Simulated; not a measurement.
# Se8PbMo6, a composed functional: a self-consistent calculation at fixed positions

Program: an electronic-structure code (development build), plane waves with its own PAW datasets. The cell is a known structure type with other elements put in, then strained and with its atoms displaced. It was generated, and needn't be a real material.

## Input

Lengths are in Å, energies in eV and positions fractional. Keys for the starting density, mixing and convergence are left out.

```yaml
crystal:
  lattice:
    - [4.717519, 2.833801, 4.030076]
    - [-4.854228, 2.977381, 4.094965]
    - [0.055989, -5.447853, 3.809571]
  atoms:
    - { symbol: Se, position: [0.242381, 0.251985, 0.254675] }
    - { symbol: Se, position: [0.76053, 0.754445, 0.743723] }
    - { symbol: Se, position: [0.37501, 0.124532, 0.750155] }
    - { symbol: Se, position: [0.746626, 0.391274, 0.128166] }
    - { symbol: Se, position: [0.133315, 0.742738, 0.400372] }
    - { symbol: Se, position: [0.621433, 0.86268, 0.259232] }
    - { symbol: Se, position: [0.243157, 0.609216, 0.870028] }
    - { symbol: Se, position: [0.895936, 0.245531, 0.594045] }
    - { symbol: Pb, position: [0.002007, 0.995085, 0.010751] }
    - { symbol: Mo, position: [0.232584, 0.408843, 0.56938] }
    - { symbol: Mo, position: [0.540458, 0.229891, 0.413377] }
    - { symbol: Mo, position: [0.426129, 0.572807, 0.229407] }
    - { symbol: Mo, position: [0.768, 0.58827, 0.435921] }
    - { symbol: Mo, position: [0.45657, 0.76597, 0.586036] }
    - { symbol: Mo, position: [0.566624, 0.433434, 0.780623] }
kpoints:
  mp_grid: { grid: [3, 3, 3], shift: [0.0, 0.5, 0.5] }
magnetization:
  spin_polarized: false
scf:
  occupations: { method: fermi_dirac }
  lower_state_search: "off"
hamiltonian:
  pseudopotentials: { kind: paw }
  xc: { exchange: slater, correlation: lda }
basis:
  ecutwfc: 420
```

## Result

- Free energy: -83731.4485 eV per cell, -5582.0966 eV per atom (its zero depends on the PAW datasets)
- Energy extrapolated to zero smearing: -83731.3293 eV per cell
- Valence electrons: 226
- k-points at the start of the run: 14
- Spin: not polarised

Electrons near each atom are the smooth valence density's integral over a sphere (radii in Å: Se 1.40, Pb 1.40, Mo 1.40). The spheres may overlap, only waves up to 11 Å⁻¹ are summed, and the values aren't ionic charges.

| Atom | Electrons |
|---|---|
| Se 1 | 15.46 |
| Se 2 | 15.41 |
| Se 3 | 15.16 |
| Se 4 | 15.23 |
| Se 5 | 15.18 |
| Se 6 | 15.27 |
| Se 7 | 15.24 |
| Se 8 | 15.03 |
| Pb 9 | 11.83 |
| Mo 10 | 13.05 |
| Mo 11 | 12.88 |
| Mo 12 | 12.89 |
| Mo 13 | 12.99 |
| Mo 14 | 12.99 |
| Mo 15 | 12.75 |

Long-wave Fourier components of the smooth valence density, as the integral over the cell of the density times exp(-iG·r), in electrons:

| h k l | d, Å | Re | Im |
|---|---|---|---|
| 0 1 0 | 7.006 | -31.3 | 1.49 |
| 1 0 0 | 6.815 | -28.8 | -3.10 |
| 0 0 1 | 6.647 | -33.2 | -0.87 |
| 1 1 0 | 4.993 | 3.21 | -0.87 |
| 0 1 -1 | 4.869 | 8.92 | -1.10 |
| 1 -1 0 | 4.784 | 18.0 | 2.16 |
| 0 1 1 | 4.776 | 5.79 | 0.31 |
| 1 0 1 | 4.770 | 11.1 | 1.89 |
| 1 0 -1 | 4.747 | 4.09 | -0.15 |
| 1 1 -1 | 4.012 | 22.2 | 3.61 |
| 1 1 1 | 3.973 | 16.7 | -0.42 |
| 1 -1 1 | 3.914 | 11.6 | -3.29 |
| 1 -1 -1 | 3.853 | 10.9 | -4.29 |
| 0 2 0 | 3.503 | -34.3 | -1.18 |

This state isn't known to be the ground state.
